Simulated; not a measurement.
# B4W8, r2SCAN: a self-consistent calculation at fixed positions

Program: an electronic-structure code (development build), plane waves with its own PAW datasets. The cell is strained, with displaced atoms. It was generated, and needn't be a real material.

## Input

Lengths are in Å, energies in eV and positions fractional. Keys for the starting density, mixing and convergence are left out.

```yaml
crystal:
  lattice:
    - [0.275284, 5.631542, 4.668957]
    - [2.92017, -2.751803, 2.420949]
    - [2.83468, 2.8467, -2.20923]
  atoms:
    - { symbol: B, position: [0.099862, 0.135998, 0.880292] }
    - { symbol: B, position: [0.632604, 0.626816, 0.366148] }
    - { symbol: B, position: [0.374972, 0.37092, 0.639579] }
    - { symbol: B, position: [0.874163, 0.850847, 0.134659] }
    - { symbol: W, position: [0.338928, 0.822816, 0.496984] }
    - { symbol: W, position: [0.843138, 0.337794, 0.005964] }
    - { symbol: W, position: [0.087671, 0.243891, 0.426859] }
    - { symbol: W, position: [0.57988, 0.757648, 0.897258] }
    - { symbol: W, position: [0.175304, 0.655651, 0.975193] }
    - { symbol: W, position: [0.65422, 0.170911, 0.493615] }
    - { symbol: W, position: [0.398945, 0.226282, 0.105602] }
    - { symbol: W, position: [0.936055, 0.751006, 0.56247] }
kpoints:
  mp_grid: { grid: [3, 4, 4], shift: [0.0, 0.0, 0.0] }
magnetization:
  spin_polarized: false
scf:
  occupations: { method: tetrahedron }
  lower_state_search: "off"
hamiltonian:
  pseudopotentials: { kind: paw }
  xc: r2scan
basis:
  ecutwfc: 500
```

## Result

- Free energy: -83805.4318 eV per cell, -6983.7860 eV per atom (its zero depends on the PAW datasets)
- Valence electrons: 124
- k-points at the start of the run: 26
- Spin: not polarised

Electrons near each atom are the smooth valence density's integral over a sphere (radii in Å: B 1.15, W 1.40). The spheres may overlap, only waves up to 11 Å⁻¹ are summed, and the values aren't ionic charges.

| Atom | Electrons |
|---|---|
| B 1 | 3.16 |
| B 2 | 3.03 |
| B 3 | 3.16 |
| B 4 | 3.01 |
| W 5 | 12.80 |
| W 6 | 12.80 |
| W 7 | 12.90 |
| W 8 | 12.66 |
| W 9 | 12.85 |
| W 10 | 12.71 |
| W 11 | 12.80 |
| W 12 | 12.76 |

Long-wave Fourier components of the smooth valence density, as its integral over the cell times exp(-iG·r), in electrons:

| h k l | d, Å | Re | Im |
|---|---|---|---|
| 1 0 0 | 7.170 | 0.34 | -3.64 |
| 0 1 0 | 4.555 | 0.49 | 0.13 |
| 0 0 1 | 4.394 | -2.36 | -0.25 |
| 1 0 1 | 4.081 | -8.85 | 0.22 |
| 1 -1 0 | 3.948 | -12.8 | 0.82 |
| 1 1 0 | 3.749 | -2.26 | -0.82 |
| 2 0 0 | 3.585 | 2.14 | 0.27 |
| 0 1 -1 | 3.567 | 2.24 | 0.94 |
| 1 0 -1 | 3.482 | -0.15 | -0.17 |
| 1 -1 1 | 3.464 | -4.92 | 1.03 |
| 2 0 1 | 3.054 | 0.25 | 4.40 |
| 1 1 -1 | 2.978 | -2.18 | -4.06 |
| 2 -1 0 | 2.899 | 2.39 | -1.44 |
| 0 1 1 | 2.870 | -23.6 | -1.71 |

This state isn't known to be the ground state.
